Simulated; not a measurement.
# Y4Na4O8, PBE: a self-consistent calculation at fixed positions

Program: an electronic-structure code (development build), plane waves with its own PAW datasets. The cell is disordered. It was generated, and needn't be a real material.

## Input

Lengths are in Å, energies in eV and positions fractional. Keys for the starting density, mixing and convergence are left out.

```yaml
crystal:
  lattice:
    - [5.76823, -0.116704, 0.455791]
    - [0.435176, 6.215197, 0.126599]
    - [-0.522573, 0.480588, 6.257989]
  atoms:
    - { symbol: "Y", position: [0.296981, 0.85241, 0.562686] }
    - { symbol: "Y", position: [0.661215, 0.606013, 0.848369] }
    - { symbol: Na, position: [0.873359, 0.070453, 0.383965] }
    - { symbol: Na, position: [0.460499, 0.187668, 0.815879] }
    - { symbol: "Y", position: [0.494288, 0.381405, 0.263746] }
    - { symbol: "Y", position: [0.986093, 0.523245, 0.386345] }
    - { symbol: O, position: [0.761922, 0.840713, 0.162398] }
    - { symbol: O, position: [0.264745, 0.109322, 0.155784] }
    - { symbol: O, position: [0.231026, 0.224409, 0.499356] }
    - { symbol: O, position: [0.178761, 0.927988, 0.94918] }
    - { symbol: Na, position: [0.156038, 0.577119, 0.947817] }
    - { symbol: Na, position: [0.919753, 0.19662, 0.952076] }
    - { symbol: O, position: [0.908286, 0.790276, 0.618431] }
    - { symbol: O, position: [0.293693, 0.718, 0.228104] }
    - { symbol: O, position: [0.514856, 0.917828, 0.254697] }
    - { symbol: O, position: [0.680706, 0.774233, 0.437468] }
kpoints:
  mp_grid: { grid: [3, 3, 3], shift: [0.0, 0.0, 0.5] }
magnetization:
  spin_polarized: false
scf:
  occupations: { method: fermi_dirac }
  lower_state_search: "off"
hamiltonian:
  pseudopotentials: { kind: paw }
  xc: pbe
basis:
  ecutwfc: 420
```

## Result

- Free energy: -25867.5762 eV per cell, -1616.7235 eV per atom (its zero depends on the PAW datasets)
- Energy extrapolated to zero smearing: -25867.4505 eV per cell
- Valence electrons: 128
- k-points at the start of the run: 14
- Spin: not polarised

Electrons near each atom are the smooth valence density's integral over a sphere (radii in Å: Y 1.40, Na 1.40, O 0.95). The spheres may overlap, only waves up to 11 Å⁻¹ are summed, and the values aren't ionic charges.

| Atom | Electrons |
|---|---|
| Y 1 | 9.05 |
| Y 2 | 9.00 |
| Na 3 | 8.69 |
| Na 4 | 8.49 |
| Y 5 | 9.08 |
| Y 6 | 9.06 |
| O 7 | 5.54 |
| O 8 | 5.46 |
| O 9 | 5.62 |
| O 10 | 5.45 |
| Na 11 | 8.71 |
| Na 12 | 8.55 |
| O 13 | 5.64 |
| O 14 | 5.61 |
| O 15 | 5.55 |
| O 16 | 5.63 |

Long-wave Fourier components of the smooth valence density, as the integral over the cell of the density times exp(-iG·r), in electrons:

| h k l | d, Å | Re | Im |
|---|---|---|---|
| 0 0 1 | 6.272 | -0.67 | -14.2 |
| 0 1 0 | 6.198 | 8.27 | 10.1 |
| 1 0 0 | 5.779 | 0.75 | -7.04 |
| 0 1 1 | 4.624 | -2.80 | -10.3 |
| 1 1 0 | 4.341 | -5.73 | -0.75 |
| 1 0 -1 | 4.273 | -2.35 | -6.87 |
| 1 0 1 | 4.228 | -0.45 | -1.52 |
| 0 1 -1 | 4.221 | -5.28 | -3.63 |
| 1 -1 0 | 4.122 | 4.06 | -3.34 |
| 1 1 1 | 3.666 | 11.1 | 0.10 |
| 1 -1 -1 | 3.557 | -17.8 | -1.45 |
| 1 1 -1 | 3.480 | 7.12 | -2.16 |
| 1 -1 1 | 3.342 | 8.75 | -0.92 |
| 0 0 2 | 3.136 | 3.94 | 19.4 |

This state isn't known to be the ground state.
